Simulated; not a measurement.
# O8S4, PBE: a self-consistent calculation at fixed positions

Program: an electronic-structure code (development build), plane waves with its own PAW datasets. The cell is a known structure type with other elements put in, then strained and with its atoms displaced. It was generated, and needn't be a real material.

## Input

Lengths are in Å, energies in eV and positions fractional. Keys for the starting density, mixing and convergence are left out.

```yaml
crystal:
  lattice:
    - [4.969276, 0.003589, 0.004523]
    - [0.003163, 4.361665, -0.011399]
    - [0.006715, -0.019203, 7.340989]
  atoms:
    - { symbol: O, position: [0.275925, 0.153331, 0.81027] }
    - { symbol: O, position: [0.775594, 0.852757, 0.365567] }
    - { symbol: O, position: [0.772703, 0.131119, 0.83876] }
    - { symbol: O, position: [0.266405, 0.827629, 0.332899] }
    - { symbol: O, position: [0.465803, 0.573996, 0.947839] }
    - { symbol: O, position: [0.521103, 0.394123, 0.471623] }
    - { symbol: O, position: [0.000634, 0.785368, 0.673654] }
    - { symbol: O, position: [0.983684, 0.227043, 0.156243] }
    - { symbol: S, position: [0.485018, 0.263318, 0.995972] }
    - { symbol: S, position: [0.496297, 0.710788, 0.494814] }
    - { symbol: S, position: [0.026876, 0.105769, 0.394711] }
    - { symbol: S, position: [0.010407, 0.869608, 0.868009] }
kpoints:
  mp_grid: { grid: [4, 4, 3], shift: [0.0, 0.0, 0.0] }
magnetization:
  spin_polarized: false
scf:
  occupations: { method: fermi_dirac }
  lower_state_search: "off"
hamiltonian:
  pseudopotentials: { kind: paw }
  xc: pbe
basis:
  ecutwfc: 420
```

## Result

- Free energy: -8134.4637 eV per cell, -677.8720 eV per atom (its zero depends on the PAW datasets)
- Energy extrapolated to zero smearing: -8134.4637 eV per cell
- Valence electrons: 72
- k-points at the start of the run: 26
- Spin: not polarised

Electrons near each atom are the smooth valence density's integral over a sphere (radii in Å: O 0.95, S 1.32). The spheres may overlap, only waves up to 11 Å⁻¹ are summed, and the values aren't ionic charges.

| Atom | Electrons |
|---|---|
| O 1 | 5.65 |
| O 2 | 5.75 |
| O 3 | 5.72 |
| O 4 | 5.72 |
| O 5 | 5.96 |
| O 6 | 5.97 |
| O 7 | 5.90 |
| O 8 | 5.47 |
| S 9 | 6.93 |
| S 10 | 7.28 |
| S 11 | 5.88 |
| S 12 | 6.96 |

Long-wave Fourier components of the smooth valence density, as its integral over the cell times exp(-iG·r), in electrons:

| h k l | d, Å | Re | Im |
|---|---|---|---|
| 0 0 1 | 7.341 | -1.65 | 2.70 |
| 1 0 0 | 4.969 | 0.38 | -1.35 |
| 0 1 0 | 4.362 | 9.37 | 0.02 |
| 1 0 1 | 4.119 | 0.75 | -1.65 |
| 1 0 -1 | 4.112 | -0.34 | -1.09 |
| 0 1 -1 | 3.758 | -1.85 | -12.1 |
| 0 1 1 | 3.741 | 0.35 | -10.1 |
| 0 0 2 | 3.671 | 1.57 | 18.9 |
| 1 1 0 | 3.280 | 15.1 | 2.67 |
| 1 -1 0 | 3.276 | 13.1 | -0.29 |
| 1 1 -1 | 2.998 | 9.35 | -0.31 |
| 1 -1 1 | 2.997 | 6.40 | 5.90 |
| 1 1 1 | 2.992 | -8.50 | -1.30 |
| 1 -1 -1 | 2.986 | -9.68 | 1.37 |

This state isn't known to be the ground state.
